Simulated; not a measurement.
# Lu2B2Ag2, a composed functional: a self-consistent calculation at fixed positions

Program: an electronic-structure code (development build), plane waves with its own PAW datasets. The cell is a known structure type with other elements put in, then strained and with its atoms displaced. It was generated, and needn't be a real material.

## Input

Lengths are in Å, energies in eV and positions fractional. Keys for the starting density, mixing and convergence are left out.

```yaml
crystal:
  lattice:
    - [2.033889, 3.523564, 0.003113]
    - [-2.037016, 3.525369, 0.002923]
    - [0.000317, 0.00584, 6.81958]
  atoms:
    - { symbol: Lu, position: [0.999757, 0.96166, 0.998354] }
    - { symbol: Lu, position: [0.03781, 0.011199, 0.508365] }
    - { symbol: B, position: [0.3301, 0.313958, 0.259582] }
    - { symbol: B, position: [0.347527, 0.319118, 0.680926] }
    - { symbol: Ag, position: [0.711641, 0.616973, 0.243347] }
    - { symbol: Ag, position: [0.688756, 0.673622, 0.790289] }
kpoints:
  mp_grid: { grid: [5, 5, 3], shift: [0.0, 0.5, 0.0] }
magnetization:
  spin_polarized: false
scf:
  occupations: { method: gaussian, width: 0.0215 }
  lower_state_search: "off"
hamiltonian:
  pseudopotentials: { kind: paw }
  xc: { exchange: { rpw86: 0.61, slater: 0.39 }, correlation: pbe }
basis:
  ecutwfc: 420
```

## Result

- Free energy: -44697.6967 eV per cell, -7449.6161 eV per atom (its zero depends on the PAW datasets)
- Energy extrapolated to zero smearing: -44697.6965 eV per cell
- Valence electrons: 94
- k-points at the start of the run: 38
- Spin: not polarised

Electrons near each atom are the smooth valence density's integral over a sphere (radii in Å: Lu 1.40, B 1.15, Ag 1.40). The spheres may overlap, only waves up to 11 Å⁻¹ are summed, and the values aren't ionic charges.

| Atom | Electrons |
|---|---|
| Lu 1 | 23.00 |
| Lu 2 | 22.98 |
| B 3 | 2.52 |
| B 4 | 2.49 |
| Ag 5 | 18.43 |
| Ag 6 | 18.40 |

Long-wave Fourier components of the smooth valence density, as its integral over the cell times exp(-iG·r), in electrons:

| h k l | d, Å | Re | Im |
|---|---|---|---|
| 0 0 1 | 6.820 | 3.82 | 0.68 |
| 0 1 0 | 3.527 | 18.6 | 21.8 |
| 1 1 0 | 3.525 | 18.3 | -21.3 |
| 1 0 0 | 3.524 | 26.5 | 19.2 |
| 0 0 2 | 3.410 | 8.37 | 2.85 |
| 0 1 1 | 3.134 | -4.65 | 14.3 |
| 1 1 1 | 3.133 | -3.30 | 5.25 |
| 1 0 1 | 3.132 | 0.53 | 7.71 |
| 0 1 -1 | 3.131 | 0.51 | 4.42 |
| 1 0 -1 | 3.129 | -1.44 | 8.94 |
| 1 1 -1 | 3.129 | -0.03 | 6.69 |
| 1 1 2 | 2.453 | 43.6 | 10.4 |
| 0 1 2 | 2.452 | 37.4 | -14.1 |
| 1 0 2 | 2.452 | 31.4 | -23.6 |

This state isn't known to be the ground state.
